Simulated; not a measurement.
# Cl16V2Li12Y, a composed functional: a self-consistent calculation at fixed positions

Program: an electronic-structure code (development build), plane waves with its own PAW datasets. The cell is a crystal's, with a point defect. It was generated, and needn't be a real material.

## Input

Lengths are in Å, energies in eV and positions fractional. Keys for the starting density, mixing and convergence are left out.

```yaml
crystal:
  lattice:
    - [-5.16982, 10.194142, 5.019164]
    - [5.444215, -0.078015, 5.449589]
    - [5.27497, 5.104031, 0.091231]
  atoms:
    - { symbol: Cl, position: [0.121617, 0.368536, 0.255113] }
    - { symbol: Cl, position: [0.631349, 0.872982, 0.235308] }
    - { symbol: Cl, position: [0.376334, 0.119416, 0.751232] }
    - { symbol: Cl, position: [0.873334, 0.62611, 0.761631] }
    - { symbol: V, position: [0.993, 0.995662, 0.993713] }
    - { symbol: V, position: [0.497323, 0.469921, 0.015243] }
    - { symbol: Li, position: [0.246874, 0.252942, 0.993866] }
    - { symbol: Li, position: [0.758518, 0.755831, 0.98906] }
    - { symbol: Li, position: [0.250577, 0.23375, 0.503861] }
    - { symbol: Li, position: [0.749141, 0.7411, 0.505541] }
    - { symbol: Li, position: [0.001091, 0.488336, 0.511264] }
    - { symbol: Li, position: [0.504798, 0.993157, 0.503123] }
    - { symbol: Li, position: [0.008859, 0.509376, 0.987754] }
    - { symbol: Li, position: [0.499565, 0.99132, 0.993619] }
    - { symbol: Li, position: [0.255564, 0.758716, 0.987456] }
    - { symbol: Li, position: [0.752758, 0.257914, 0.996591] }
    - { symbol: Li, position: [0.00879, 0.997978, 0.497288] }
    - { symbol: Li, position: [0.496549, 0.496297, 0.499327] }
    - { symbol: Cl, position: [0.386794, 0.630653, 0.239818] }
    - { symbol: Cl, position: [0.873471, 0.13962, 0.236274] }
    - { symbol: Cl, position: [0.127079, 0.878344, 0.250962] }
    - { symbol: Cl, position: [0.628106, 0.367326, 0.240165] }
    - { symbol: Cl, position: [0.128828, 0.879885, 0.759978] }
    - { symbol: Cl, position: [0.627091, 0.379082, 0.767282] }
    - { symbol: Cl, position: [0.379408, 0.634865, 0.756947] }
    - { symbol: Cl, position: [0.877363, 0.119643, 0.743918] }
    - { symbol: Cl, position: [0.12205, 0.363187, 0.759858] }
    - { symbol: Cl, position: [0.627967, 0.871677, 0.759915] }
    - { symbol: Cl, position: [0.376796, 0.123031, 0.249488] }
    - { symbol: Cl, position: [0.873171, 0.629769, 0.261047] }
    - { symbol: "Y", position: [0.234103, 0.682958, 0.630225] }
kpoints:
  mp_grid: { grid: [2, 3, 3], shift: [0.5, 0.5, 0.5] }
magnetization:
  spin_polarized: false
scf:
  occupations: { method: fermi_dirac }
  lower_state_search: "off"
hamiltonian:
  pseudopotentials: { kind: paw }
  xc:
    exchange: { pbe: { weight: 1.0, kappa: 1.233, mu: 0.2629 } }
    correlation: pbesol
basis:
  ecutwfc: 420
```

## Result

- Free energy: -29797.0402 eV per cell, -961.1948 eV per atom (its zero depends on the PAW datasets)
- Energy extrapolated to zero smearing: -29796.7275 eV per cell
- Valence electrons: 185
- k-points at the start of the run: 9
- Spin: not polarised

Electrons near each atom are the smooth valence density's integral over a sphere (radii in Å: Cl 1.28, V 1.40, Li 1.40, Y 1.40). The spheres may overlap, only waves up to 11 Å⁻¹ are summed, and the values aren't ionic charges.

| Atom | Electrons |
|---|---|
| Cl 1 | 6.27 |
| Cl 2 | 6.28 |
| Cl 3 | 6.29 |
| Cl 4 | 6.29 |
| V 5 | 11.92 |
| V 6 | 11.98 |
| Li 7 | 2.58 |
| Li 8 | 2.62 |
| Li 9 | 2.56 |
| Li 10 | 2.55 |
| Li 11 | 2.53 |
| Li 12 | 2.54 |
| Li 13 | 2.62 |
| Li 14 | 2.59 |
| Li 15 | 2.63 |
| Li 16 | 2.64 |
| Li 17 | 2.54 |
| Li 18 | 2.50 |
| Cl 19 | 6.29 |
| Cl 20 | 6.26 |
| Cl 21 | 6.28 |
| Cl 22 | 6.28 |
| Cl 23 | 6.41 |
| Cl 24 | 6.29 |
| Cl 25 | 6.50 |
| Cl 26 | 6.29 |
| Cl 27 | 6.40 |
| Cl 28 | 6.26 |
| Cl 29 | 6.30 |
| Cl 30 | 6.27 |
| Y 31 | 9.47 |

Long-wave Fourier components of the smooth valence density, as its integral over the cell times exp(-iG·r), in electrons:

| h k l | d, Å | Re | Im |
|---|---|---|---|
| 1 0 0 | 11.784 | 0.94 | -8.84 |
| 0 1 0 | 6.508 | -2.05 | 6.37 |
| 0 1 1 | 6.432 | -4.83 | -7.61 |
| 1 -1 0 | 6.217 | 14.7 | 0.90 |
| 1 0 1 | 6.209 | 5.21 | 9.56 |
| 1 1 1 | 6.094 | 15.8 | 4.79 |
| 0 0 1 | 5.963 | 20.2 | 6.74 |
| 2 0 0 | 5.892 | 14.2 | -0.62 |
| 1 1 0 | 5.289 | 19.5 | 3.77 |
| 1 -1 -1 | 5.284 | 20.0 | 3.30 |
| 2 0 1 | 5.119 | 19.0 | -5.22 |
| 2 -1 0 | 4.849 | 1.88 | 9.98 |
| 2 1 1 | 4.762 | 0.88 | 8.76 |
| 1 0 -1 | 4.729 | -7.64 | 3.90 |

This state isn't known to be the ground state.
